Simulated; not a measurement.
# PbTiO3, r2SCAN: a self-consistent calculation at fixed positions

Program: an electronic-structure code (development build), plane waves with its own PAW datasets. The cell matches entry 9011190 of the Crystallography Open Database, at 0.993 times its volume per atom.

## Input

Lengths are in Å, energies in eV and positions fractional. Keys for the starting density, mixing and convergence are left out.

```yaml
crystal:
  lattice:
    - [3.88548958, 0.0, 0.0]
    - [0.0, 3.88548958, 0.0]
    - [0.0, 0.0, 4.16081568]
  atoms:
    - { symbol: Pb, position: [0.0, 0.0, 0.0] }
    - { symbol: Ti, position: [0.5, 0.5, 0.54] }
    - { symbol: O, position: [0.5, 0.5, 0.118] }
    - { symbol: O, position: [0.5, 0.0, 0.621] }
    - { symbol: O, position: [0.0, 0.5, 0.621] }
kpoints:
  mp_grid: { grid: [5, 5, 4], shift: [0.5, 0.5, 0.5] }
magnetization:
  spin_polarized: false
scf:
  occupations: { method: fermi_dirac }
  lower_state_search: "off"
hamiltonian:
  pseudopotentials: { kind: paw }
  xc: r2scan
basis:
  ecutwfc: 500
```

## Result

- Free energy: -16135.8885 eV per cell, -3227.1777 eV per atom (its zero depends on the PAW datasets)
- Energy extrapolated to zero smearing: -16135.8885 eV per cell
- Valence electrons: 44
- k-points at the start of the run: 12
- Spin: not polarised

Electrons near each atom are the smooth valence density's integral over a sphere (radii in Å: Pb 1.40, Ti 1.40, O 0.95). The spheres may overlap, only waves up to 11 Å⁻¹ are summed, and the values aren't ionic charges.

| Atom | Electrons |
|---|---|
| Pb 1 | 11.84 |
| Ti 2 | 12.06 |
| O 3 | 5.74 |
| O 4 | 5.75 |
| O 5 | 5.75 |

Long-wave Fourier components of the smooth valence density, as its integral over the cell times exp(-iG·r), in electrons:

| h k l | d, Å | Re | Im |
|---|---|---|---|
| 0 0 1 | 4.161 | -2.59 | 5.80 |
| 0 1 0 | 3.885 | -4.32 | 0.00 |
| 1 0 0 | 3.885 | -4.32 | 0.00 |
| 0 1 1 | 2.840 | 10.5 | 1.23 |
| 0 1 -1 | 2.840 | 10.5 | -1.23 |
| 1 0 1 | 2.840 | 10.5 | 1.23 |
| 1 0 -1 | 2.840 | 10.5 | -1.23 |
| 1 1 0 | 2.748 | 9.16 | 0.00 |
| 1 -1 0 | 2.748 | 9.16 | 0.00 |
| 1 1 1 | 2.293 | 7.85 | -6.10 |
| 1 1 -1 | 2.293 | 7.85 | 6.10 |
| 1 -1 1 | 2.293 | 7.85 | -6.10 |
| 1 -1 -1 | 2.293 | 7.85 | 6.10 |
| 0 0 2 | 2.080 | 9.55 | -12.1 |

This state isn't known to be the ground state.
